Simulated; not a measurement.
# Co2O4Ag2, PBE: a self-consistent calculation at fixed positions

Program: an electronic-structure code (development build), plane waves with its own PAW datasets. The cell is a known structure type with other elements put in, at an estimated volume. It was generated, and needn't be a real material.

## Input

Lengths are in Å, energies in eV and positions fractional. Keys for the starting density, mixing and convergence are left out.

```yaml
crystal:
  lattice:
    - [1.499049, 2.596427, 0.0]
    - [-1.499049, 2.596427, 0.0]
    - [0.0, 0.0, 12.228173]
  atoms:
    - { symbol: Co, position: [0.0, 0.0, 0.0] }
    - { symbol: Co, position: [0.0, 0.0, 0.5] }
    - { symbol: O, position: [0.3333, 0.3334, 0.0833] }
    - { symbol: O, position: [0.6666, 0.6667, 0.5833] }
    - { symbol: O, position: [0.3333, 0.3334, 0.4167] }
    - { symbol: O, position: [0.6667, 0.6667, 0.9167] }
    - { symbol: Ag, position: [0.3333, 0.3334, 0.25] }
    - { symbol: Ag, position: [0.6666, 0.6667, 0.75] }
kpoints:
  mp_grid: { grid: [7, 7, 2], shift: [0.0, 0.0, 0.0] }
magnetization:
  spin_polarized: false
scf:
  occupations: { method: fermi_dirac }
  lower_state_search: "off"
hamiltonian:
  pseudopotentials: { kind: paw }
  xc: pbe
basis:
  ecutwfc: 420
```

## Result

- Free energy: -27698.8285 eV per cell, -3462.3536 eV per atom (its zero depends on the PAW datasets)
- Energy extrapolated to zero smearing: -27698.8095 eV per cell
- Valence electrons: 96
- k-points at the start of the run: 50
- Spin: not polarised

Electrons near each atom are the smooth valence density's integral over a sphere (radii in Å: Co 1.39, O 0.95, Ag 1.40). The spheres may overlap, only waves up to 11 Å⁻¹ are summed, and the values aren't ionic charges.

| Atom | Electrons |
|---|---|
| Co 1 | 17.09 |
| Co 2 | 17.09 |
| O 3 | 5.62 |
| O 4 | 5.62 |
| O 5 | 5.62 |
| O 6 | 5.62 |
| Ag 7 | 18.20 |
| Ag 8 | 18.20 |

Long-wave Fourier components of the smooth valence density, as its integral over the cell times exp(-iG·r), in electrons:

| h k l | d, Å | Re | Im |
|---|---|---|---|
| 0 0 2 | 6.114 | 8.32 | 0.00 |
| 0 0 4 | 3.057 | 41.9 | 0.00 |
| 0 1 0 | 2.596 | 3.97 | 0.01 |
| 1 0 0 | 2.596 | 3.97 | 0.00 |
| 1 1 0 | 2.596 | 3.98 | 0.00 |
| 0 1 1 | 2.540 | -25.7 | 0.01 |
| 0 1 -1 | 2.540 | 25.7 | -0.01 |
| 1 0 1 | 2.540 | -25.7 | -0.01 |
| 1 0 -1 | 2.540 | 25.7 | 0.01 |
| 1 1 1 | 2.540 | 25.7 | 0.00 |
| 1 1 -1 | 2.540 | -25.7 | 0.00 |
| 0 1 2 | 2.390 | 28.6 | 0.00 |
| 0 1 -2 | 2.390 | 28.6 | 0.00 |
| 1 0 2 | 2.390 | 28.6 | 0.00 |

This state isn't known to be the ground state.
